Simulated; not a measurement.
# Tm2Cl4, PBEsol +U: a self-consistent calculation at fixed positions

Program: an electronic-structure code (development build), plane waves with its own PAW datasets. The cell is a known structure type with other elements put in, at an estimated volume. It was generated, and needn't be a real material.

## Input

Lengths are in Å, energies in eV and positions fractional. Keys for the starting density, mixing and convergence are left out.

```yaml
crystal:
  lattice:
    - [3.24272608, 3.24272608, 0.0]
    - [-3.24272608, 3.24272608, 0.0]
    - [0.0, 0.0, 6.48545216]
  atoms:
    - { symbol: Tm, position: [0.0, 0.0, 0.0], spin: 1.0 }
    - { symbol: Tm, position: [0.5, 0.5, 0.5], spin: 1.0 }
    - { symbol: Cl, position: [0.5, 0.0, 0.25] }
    - { symbol: Cl, position: [0.0, 0.5, 0.75] }
    - { symbol: Cl, position: [0.5, 0.0, 0.75] }
    - { symbol: Cl, position: [0.0, 0.5, 0.25] }
kpoints:
  mp_grid: { grid: [4, 4, 3], shift: [0.0, 0.0, 0.0] }
magnetization:
  spin_polarized: true
scf:
  occupations: { method: fermi_dirac }
hamiltonian:
  pseudopotentials: { kind: paw }
  xc: pbesol
  hubbard:
    projectors: all-electron-ortho-atomic
    sites: [{ species: Tm, l: f, u_eff: 2.96 }]
basis:
  ecutwfc: 420
```

## Result

- Free energy: -29847.1717 eV per cell, -4974.5286 eV per atom (its zero depends on the PAW datasets)
- Energy extrapolated to zero smearing: -29847.1706 eV per cell
- Valence electrons: 74
- k-points at the start of the run: 12
- Spin: collinear
- Total spin moment of the cell: about 2.0 μB

Electrons near each atom are the smooth valence density's integral over a sphere (radii in Å: Tm 1.40, Cl 1.28). The spheres may overlap, only waves up to 11 Å⁻¹ are summed, and the values aren't ionic charges. The spin moments are the program's own, from other spheres that don't overlap.

| Atom | Electrons | Spin moment, μB |
|---|---|---|
| Tm 1 | 20.88 | 1.01 |
| Tm 2 | 20.88 | 1.01 |
| Cl 3 | 6.29 | 0.00 |
| Cl 4 | 6.29 | 0.00 |
| Cl 5 | 6.29 | 0.00 |
| Cl 6 | 6.29 | 0.00 |

Long-wave Fourier components of the smooth valence density, as the integral over the cell of the density times exp(-iG·r), in electrons:

| h k l | d, Å | Re | Im |
|---|---|---|---|
| 0 1 1 | 3.744 | 35.4 | 0.00 |
| 0 1 -1 | 3.744 | 35.4 | 0.00 |
| 1 0 1 | 3.744 | 35.4 | 0.00 |
| 1 0 -1 | 3.744 | 35.4 | 0.00 |
| 0 0 2 | 3.243 | 17.5 | 0.00 |
| 1 1 0 | 3.243 | 17.5 | 0.00 |
| 1 -1 0 | 3.243 | 17.5 | 0.00 |
| 0 2 0 | 2.293 | 35.0 | 0.00 |
| 1 1 2 | 2.293 | 35.0 | 0.00 |
| 1 1 -2 | 2.293 | 35.0 | 0.00 |
| 1 -1 2 | 2.293 | 35.0 | 0.00 |
| 1 -1 -2 | 2.293 | 35.0 | 0.00 |
| 2 0 0 | 2.293 | 35.0 | 0.00 |
| 1 2 1 | 1.955 | 23.0 | 0.00 |

This state isn't known to be the ground state. An open f shell has many self-consistent states, and a run often ends in a higher one.
